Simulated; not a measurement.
# CdCuO3, PBEsol with spin-orbit coupling: a self-consistent calculation at fixed positions

Program: an electronic-structure code (development build), plane waves with its own PAW datasets. The cell is a known structure type with other elements put in, at an estimated volume. It was generated, and needn't be a real material.

## Input

Lengths are in Å, energies in eV and positions fractional. Keys for the starting density, mixing and convergence are left out.

```yaml
crystal:
  lattice:
    - [3.73460429, 0.0, 0.0]
    - [0.01004139, 3.73459528, 0.0]
    - [0.01004139, 0.01001333, 3.73457624]
  atoms:
    - { symbol: Cd, position: [0.0, 0.0, 0.0] }
    - { symbol: Cu, position: [0.4864, 0.4864, 0.4864], spin: 1, spin_axis: [0.00269, 0.00268, 0.99999] }
    - { symbol: O, position: [0.5093, 0.5093, 0.0181] }
    - { symbol: O, position: [0.0181, 0.5093, 0.5093] }
    - { symbol: O, position: [0.5093, 0.0181, 0.5093] }
kpoints:
  mp_grid: { grid: [5, 5, 5], shift: [0.5, 0.5, 0.5] }
magnetization:
  noncollinear: true
  spin_orbit: true
scf:
  occupations: { method: fermi_dirac }
hamiltonian:
  pseudopotentials: { kind: paw_fr }
  xc: pbesol
basis:
  ecutwfc: 420
```

## Result

- Free energy: -16452.0428 eV per cell, -3290.4086 eV per atom (its zero depends on the PAW datasets)
- Energy extrapolated to zero smearing: -16451.9693 eV per cell
- Valence electrons: 57
- k-points at the start of the run: 125
- Spin: spinor wavefunctions
- Total spin moment of the cell: about (0.0, 0.0, 0.3) μB

Electrons near each atom are the smooth valence density's integral over a sphere (radii in Å: Cd 1.40, Cu 1.40, O 0.95). The spheres may overlap, only waves up to 11 Å⁻¹ are summed, and the values aren't ionic charges. The spin moments are the program's own, under a smooth weight round each atom that overlaps its neighbours', so an atom can show some of a neighbour's spin and they needn't add up to the total.

| Atom | Electrons | Spin moment (x, y, z), μB |
|---|---|---|
| Cd 1 | 18.44 | 0.00, 0.00, 0.00 |
| Cu 2 | 20.57 | 0.00, 0.00, 0.07 |
| O 3 | 5.61 | 0.00, 0.00, 0.10 |
| O 4 | 5.61 | 0.00, 0.00, 0.10 |
| O 5 | 5.61 | 0.00, 0.00, 0.10 |

Long-wave Fourier components of the smooth valence density, as its integral over the cell times exp(-iG·r), in electrons:

| h k l | d, Å | Re | Im |
|---|---|---|---|
| 0 1 0 | 3.735 | -5.32 | -1.31 |
| 1 0 0 | 3.735 | -5.32 | -1.31 |
| 0 0 1 | 3.735 | -5.32 | -1.31 |
| 1 1 0 | 2.644 | 21.6 | 3.23 |
| 0 1 1 | 2.644 | 21.6 | 3.23 |
| 1 0 1 | 2.644 | 21.6 | 3.23 |
| 1 -1 0 | 2.637 | 21.6 | 0.00 |
| 0 1 -1 | 2.637 | 21.6 | 0.00 |
| 1 0 -1 | 2.637 | 21.6 | 0.00 |
| 1 1 1 | 2.162 | 8.22 | -5.31 |
| 1 -1 1 | 2.154 | 8.05 | -1.78 |
| 1 1 -1 | 2.154 | 8.05 | -1.78 |
| 1 -1 -1 | 2.154 | 8.05 | 1.78 |
| 0 2 0 | 1.867 | 27.0 | 0.58 |

This state isn't known to be the ground state.
